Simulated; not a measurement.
# YbAsLa4S4, a composed functional: a self-consistent calculation at fixed positions

Program: an electronic-structure code (development build), plane waves with its own PAW datasets. The cell is a stack of two films. It was generated, and needn't be a real material.

## Input

Lengths are in Å, energies in eV and positions fractional. Keys for the starting density, mixing and convergence are left out.

```yaml
crystal:
  lattice:
    - [4.022131, -0.087118, 0.056105]
    - [1.935619, 3.438469, 0.102437]
    - [0.244224, 0.373879, 17.02916]
  atoms:
    - { symbol: Yb, position: [0.093911, 0.114238, 0.138391] }
    - { symbol: As, position: [0.376208, 0.464266, 0.052894] }
    - { symbol: La, position: [0.34223, 0.005132, 0.37358] }
    - { symbol: La, position: [0.71854, 0.321004, 0.545024] }
    - { symbol: La, position: [0.034803, 0.666537, 0.733047] }
    - { symbol: La, position: [0.365228, 0.968957, 0.932866] }
    - { symbol: S, position: [0.699408, 0.303519, 0.261976] }
    - { symbol: S, position: [0.09084, 0.639235, 0.467431] }
    - { symbol: S, position: [0.39867, 0.960419, 0.653334] }
    - { symbol: S, position: [0.701302, 0.348215, 0.839922] }
kpoints:
  mp_grid: { grid: [5, 5, 1], shift: [0.5, 0.0, 0.5] }
magnetization:
  spin_polarized: true
scf:
  occupations: { method: fermi_dirac }
hamiltonian:
  pseudopotentials: { kind: paw }
  xc: { exchange: slater, correlation: pbe }
basis:
  ecutwfc: 420
```

## Result

- Free energy: -45691.1463 eV per cell, -4569.1146 eV per atom (its zero depends on the PAW datasets)
- Energy extrapolated to zero smearing: -45691.0167 eV per cell
- Valence electrons: 107
- k-points at the start of the run: 13
- Spin: collinear, with every site's spin moment under 0.01 μB

Electrons near each atom are the smooth valence density's integral over a sphere (radii in Å: Yb 1.40, As 1.40, La 1.40, S 1.32). The spheres may overlap, only waves up to 11 Å⁻¹ are summed, and the values aren't ionic charges.

| Atom | Electrons |
|---|---|
| Yb 1 | 22.18 |
| As 2 | 14.32 |
| La 3 | 8.31 |
| La 4 | 8.42 |
| La 5 | 8.39 |
| La 6 | 8.32 |
| S 7 | 5.28 |
| S 8 | 5.64 |
| S 9 | 5.51 |
| S 10 | 5.41 |

Long-wave Fourier components of the smooth valence density, as its integral over the cell times exp(-iG·r), in electrons:

| h k l | d, Å | Re | Im |
|---|---|---|---|
| 0 0 1 | 17.012 | 13.8 | -9.90 |
| 0 0 2 | 8.506 | 7.69 | -18.8 |
| 0 0 3 | 5.671 | -8.46 | -17.7 |
| 0 0 4 | 4.253 | -12.8 | -1.31 |
| 1 0 0 | 3.548 | 2.74 | -19.5 |
| 0 1 0 | 3.477 | 5.93 | -16.0 |
| 1 0 1 | 3.475 | -10.4 | -20.7 |
| 1 0 -1 | 3.470 | 9.77 | -8.54 |
| 0 1 1 | 3.437 | -13.2 | -17.8 |
| 1 1 0 | 3.414 | 12.3 | -12.9 |
| 0 0 5 | 3.402 | -12.0 | 10.3 |
| 1 1 1 | 3.378 | -5.16 | -11.5 |
| 0 1 -1 | 3.377 | 15.0 | -0.29 |
| 1 1 -1 | 3.317 | 18.4 | 1.96 |

This state isn't known to be the ground state.
